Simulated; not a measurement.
# DyC2Co, PBE: a self-consistent calculation at fixed positions

Program: an electronic-structure code (development build), plane waves with its own PAW datasets. The cell is a known structure type with other elements put in, at an estimated volume. It was generated, and needn't be a real material.

## Input

Lengths are in Å, energies in eV and positions fractional. Keys for the starting density, mixing and convergence are left out.

```yaml
crystal:
  lattice:
    - [-3.546231, 0.0, 0.0]
    - [0.0, -2.241354, 3.004113]
    - [0.0, 2.241354, 3.004113]
  atoms:
    - { symbol: Dy, position: [0.0, 0.0, 0.0] }
    - { symbol: C, position: [0.5, 0.145, 0.453] }
    - { symbol: C, position: [0.5, 0.453, 0.145] }
    - { symbol: Co, position: [0.5, 0.622, 0.622] }
kpoints:
  mp_grid: { grid: [5, 5, 5], shift: [0.0, 0.5, 0.5] }
magnetization:
  spin_polarized: false
scf:
  occupations: { method: fermi_dirac }
  lower_state_search: "off"
hamiltonian:
  pseudopotentials: { kind: paw }
  xc: pbe
basis:
  ecutwfc: 420
```

## Result

- Free energy: -16230.9169 eV per cell, -4057.7292 eV per atom (its zero depends on the PAW datasets)
- Energy extrapolated to zero smearing: -16230.5406 eV per cell
- Valence electrons: 45
- k-points at the start of the run: 27
- Spin: not polarised

Electrons near each atom are the smooth valence density's integral over a sphere (radii in Å: Dy 1.40, C 1.06, Co 1.39). The spheres may overlap, only waves up to 11 Å⁻¹ are summed, and the values aren't ionic charges.

| Atom | Electrons |
|---|---|
| Dy 1 | 18.02 |
| C 2 | 4.25 |
| C 3 | 4.25 |
| Co 4 | 17.56 |

Long-wave Fourier components of the smooth valence density, as its integral over the cell times exp(-iG·r), in electrons:

| h k l | d, Å | Re | Im |
|---|---|---|---|
| 0 0 1 | 3.593 | 3.44 | 6.58 |
| 0 1 0 | 3.593 | 3.44 | 6.58 |
| 1 0 0 | 3.546 | -4.97 | 0.00 |
| 0 1 1 | 3.004 | 9.26 | -9.95 |
| 1 0 1 | 2.524 | 19.8 | -5.88 |
| 1 0 -1 | 2.524 | 19.8 | 5.88 |
| 1 1 0 | 2.524 | 19.8 | -5.88 |
| 1 -1 0 | 2.524 | 19.8 | 5.88 |
| 1 1 1 | 2.292 | 12.3 | 8.78 |
| 1 -1 -1 | 2.292 | 12.3 | -8.78 |
| 0 1 -1 | 2.241 | 19.1 | 0.00 |
| 1 1 -1 | 1.895 | -0.21 | 0.00 |
| 1 -1 1 | 1.895 | -0.21 | 0.00 |
| 0 1 2 | 1.829 | 14.4 | 7.20 |

This state isn't known to be the ground state.
